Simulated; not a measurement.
# CoSb2O6, r2SCAN: a self-consistent calculation at fixed positions

Program: an electronic-structure code (development build), plane waves with its own PAW datasets. The cell is a crystal's, with a point defect. It was generated, and needn't be a real material.

## Input

Lengths are in Å, energies in eV and positions fractional. Keys for the starting density, mixing and convergence are left out.

```yaml
crystal:
  lattice:
    - [2.439231, 4.329474, -0.013358]
    - [-2.348178, 4.276904, -0.046646]
    - [0.033772, -0.035148, 5.035927]
  atoms:
    - { symbol: Co, position: [0.998112, 0.99384, 0.987156] }
    - { symbol: Sb, position: [0.327263, 0.335052, 0.469687] }
    - { symbol: Sb, position: [0.688812, 0.653585, 0.508458] }
    - { symbol: O, position: [0.408298, 0.621803, 0.297312] }
    - { symbol: O, position: [0.006321, 0.360815, 0.340863] }
    - { symbol: O, position: [0.586401, 0.995113, 0.284652] }
    - { symbol: O, position: [0.968501, 0.633119, 0.713202] }
    - { symbol: O, position: [0.625598, 0.373074, 0.687505] }
    - { symbol: O, position: [0.392171, 0.995009, 0.710893] }
kpoints:
  mp_grid: { grid: [4, 4, 4], shift: [0.0, 0.0, 0.5] }
magnetization:
  spin_polarized: false
scf:
  occupations: { method: fermi_dirac, width: 0.0585 }
  lower_state_search: "off"
hamiltonian:
  pseudopotentials: { kind: paw }
  xc: r2scan
basis:
  ecutwfc: 500
```

## Result

- Free energy: -21526.7207 eV per cell, -2391.8579 eV per atom (its zero depends on the PAW datasets)
- Energy extrapolated to zero smearing: -21526.6712 eV per cell
- Valence electrons: 83
- k-points at the start of the run: 32
- Spin: not polarised

Electrons near each atom are the smooth valence density's integral over a sphere (radii in Å: Co 1.39, Sb 1.40, O 0.95). The spheres may overlap, only waves up to 11 Å⁻¹ are summed, and the values aren't ionic charges.

| Atom | Electrons |
|---|---|
| Co 1 | 15.62 |
| Sb 2 | 15.70 |
| Sb 3 | 16.58 |
| O 4 | 5.97 |
| O 5 | 6.30 |
| O 6 | 6.07 |
| O 7 | 6.04 |
| O 8 | 5.95 |
| O 9 | 5.92 |

Long-wave Fourier components of the smooth valence density, as its integral over the cell times exp(-iG·r), in electrons:

| h k l | d, Å | Re | Im |
|---|---|---|---|
| 0 0 1 | 5.035 | -18.9 | 0.22 |
| 1 1 0 | 4.302 | -3.48 | -1.73 |
| 1 0 0 | 4.222 | -1.38 | 1.76 |
| 0 1 0 | 4.145 | -1.29 | 0.22 |
| 1 1 -1 | 3.294 | 23.5 | 1.30 |
| 1 1 1 | 3.248 | 24.3 | 3.55 |
| 1 0 1 | 3.244 | 17.7 | 2.49 |
| 0 1 -1 | 3.230 | 27.2 | 0.87 |
| 1 0 -1 | 3.227 | 24.3 | -4.14 |
| 0 1 1 | 3.171 | 22.7 | 3.42 |
| 0 0 2 | 2.518 | 7.42 | 4.98 |
| 2 1 0 | 2.484 | 15.8 | 0.27 |
| 1 2 0 | 2.437 | 14.4 | 0.90 |
| 1 -1 0 | 2.393 | 15.4 | -2.08 |

This state isn't known to be the ground state.
